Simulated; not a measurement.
# Cl6Ir2, HSE06: a self-consistent calculation at fixed positions

Program: an electronic-structure code (development build), plane waves with its own PAW datasets. The cell is a known structure type with other elements put in, at an estimated volume. It was generated, and needn't be a real material.

## Input

Lengths are in Å, energies in eV and positions fractional. Keys for the starting density, mixing and convergence are left out.

```yaml
crystal:
  lattice:
    - [5.994726, 0.0, 0.0]
    - [2.997363, -5.223976, 0.0]
    - [1.934194, 0.0, -5.714316]
  atoms:
    - { symbol: Cl, position: [0.419, 0.656, 0.228] }
    - { symbol: Cl, position: [0.925, 0.656, 0.772] }
    - { symbol: Cl, position: [0.581, 0.344, 0.772] }
    - { symbol: Cl, position: [0.075, 0.344, 0.228] }
    - { symbol: Ir, position: [0.167, 0.666, 0.0] }
    - { symbol: Ir, position: [0.833, 0.334, 0.0] }
    - { symbol: Cl, position: [0.233, 0.0, 0.774] }
    - { symbol: Cl, position: [0.767, 0.0, 0.226] }
kpoints:
  mp_grid: { grid: [3, 2, 2], shift: [0, 0, 0] }
magnetization:
  spin_polarized: false
scf:
  occupations: { method: cold, width: 0.0352 }
hamiltonian:
  pseudopotentials: { kind: paw }
  xc: hse06
basis:
  ecutwfc: 420
```

## Result

The hybrid ran on the mesh above. Its free energy and density were then corrected to a 4×4×3 mesh, by adding the change that a PBE run showed between the two meshes.

- Free energy: -30359.7256 eV per cell, -3794.9657 eV per atom (its zero depends on the PAW datasets)
- Valence electrons: 76
- k-points at the start of the run: 8
- Spin: not polarised

Electrons near each atom are the smooth valence density's integral over a sphere (radii in Å: Cl 1.28, Ir 1.40). The spheres may overlap, only waves up to 11 Å⁻¹ are summed, and the values aren't ionic charges.

| Atom | Electrons |
|---|---|
| Cl 1 | 6.32 |
| Cl 2 | 6.32 |
| Cl 3 | 6.32 |
| Cl 4 | 6.32 |
| Ir 5 | 16.08 |
| Ir 6 | 16.08 |
| Cl 7 | 6.29 |
| Cl 8 | 6.29 |

Long-wave Fourier components of the smooth valence density, as its integral over the cell times exp(-iG·r), in electrons:

| h k l | d, Å | Re | Im |
|---|---|---|---|
| 0 0 1 | 5.714 | 33.6 | 0.00 |
| 0 1 0 | 5.224 | -15.2 | 0.00 |
| 1 0 0 | 4.989 | 14.9 | 0.00 |
| 1 1 0 | 4.989 | 14.9 | 0.00 |
| 1 0 1 | 4.426 | 13.5 | 0.00 |
| 1 1 1 | 4.426 | 13.5 | 0.00 |
| 0 1 1 | 3.856 | -12.0 | 0.00 |
| 0 1 -1 | 3.856 | -12.0 | 0.00 |
| 1 0 -1 | 3.323 | 10.4 | 0.00 |
| 1 1 -1 | 3.323 | 10.4 | 0.00 |
| 1 2 0 | 2.969 | -19.1 | 0.00 |
| 1 -1 0 | 2.969 | -19.1 | 0.00 |
| 2 1 1 | 2.947 | 17.5 | 0.00 |
| 0 0 2 | 2.857 | 0.46 | 0.00 |

This state isn't known to be the ground state.
